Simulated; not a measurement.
# Tm2Cs2Tl2Se6, a composed functional: a self-consistent calculation at fixed positions

Program: an electronic-structure code (development build), plane waves with its own PAW datasets. The cell is disordered. It was generated, and needn't be a real material.

## Input

Lengths are in Å, energies in eV and positions fractional. Keys for the starting density, mixing and convergence are left out.

```yaml
crystal:
  lattice:
    - [6.929799, -1.296672, -0.079124]
    - [0.295232, 7.844398, 0.515524]
    - [-2.18586, -0.61242, 7.471137]
  atoms:
    - { symbol: Tm, position: [0.836614, 0.137374, 0.448412] }
    - { symbol: Tm, position: [0.190254, 0.519685, 0.581547] }
    - { symbol: Cs, position: [0.431377, 0.542932, 0.106401] }
    - { symbol: Cs, position: [0.074854, 0.901896, 0.862953] }
    - { symbol: Tl, position: [0.210611, 0.928925, 0.446129] }
    - { symbol: Tl, position: [0.731498, 0.563563, 0.561847] }
    - { symbol: Se, position: [0.945385, 0.591061, 0.15544] }
    - { symbol: Se, position: [0.59306, 0.099747, 0.878066] }
    - { symbol: Se, position: [0.474588, 0.249967, 0.567492] }
    - { symbol: Se, position: [0.952875, 0.303488, 0.957194] }
    - { symbol: Se, position: [0.405291, 0.12535, 0.225165] }
    - { symbol: Se, position: [0.570369, 0.769636, 0.774463] }
kpoints:
  mp_grid: { grid: [3, 3, 3], shift: [0.0, 0.0, 0.0] }
magnetization:
  spin_polarized: false
scf:
  occupations: { method: cold, width: 0.2052 }
  lower_state_search: "off"
hamiltonian:
  pseudopotentials: { kind: paw }
  xc:
    exchange: { pbe: { weight: 1.0, kappa: 0.799, mu: 0.165 } }
    correlation: pbe
basis:
  ecutwfc: 420
```

## Result

- Free energy: -92261.8590 eV per cell, -7688.4883 eV per atom (its zero depends on the PAW datasets)
- Energy extrapolated to zero smearing: -92261.9190 eV per cell
- Valence electrons: 186
- k-points at the start of the run: 14
- Spin: not polarised

Electrons near each atom are the smooth valence density's integral over a sphere (radii in Å: Tm 1.40, Cs 1.40, Tl 1.40, Se 1.40). The spheres may overlap, only waves up to 11 Å⁻¹ are summed, and the values aren't ionic charges.

| Atom | Electrons |
|---|---|
| Tm 1 | 20.78 |
| Tm 2 | 20.79 |
| Cs 3 | 6.69 |
| Cs 4 | 6.70 |
| Tl 5 | 11.24 |
| Tl 6 | 11.26 |
| Se 7 | 14.81 |
| Se 8 | 14.79 |
| Se 9 | 14.94 |
| Se 10 | 14.75 |
| Se 11 | 14.92 |
| Se 12 | 14.91 |

Long-wave Fourier components of the smooth valence density, as its integral over the cell times exp(-iG·r), in electrons:

| h k l | d, Å | Re | Im |
|---|---|---|---|
| 0 1 0 | 7.762 | -1.69 | -23.3 |
| 0 0 1 | 7.497 | -25.0 | 13.2 |
| 1 0 0 | 6.698 | -4.50 | 5.68 |
| 1 0 -1 | 5.873 | 10.5 | 25.9 |
| 0 1 -1 | 5.590 | 12.7 | 11.4 |
| 1 -1 0 | 5.529 | -32.1 | 0.56 |
| 0 1 1 | 5.215 | -7.42 | 1.89 |
| 1 -1 -1 | 4.891 | 21.0 | -1.33 |
| 1 1 0 | 4.711 | -12.7 | 13.0 |
| 1 1 -1 | 4.500 | -20.5 | -19.6 |
| 1 0 1 | 4.421 | -4.54 | -5.56 |
| 1 -1 1 | 4.109 | -34.8 | 2.36 |
| 0 2 0 | 3.881 | 5.83 | -44.6 |
| 0 0 2 | 3.749 | 27.3 | -7.41 |

This state isn't known to be the ground state.
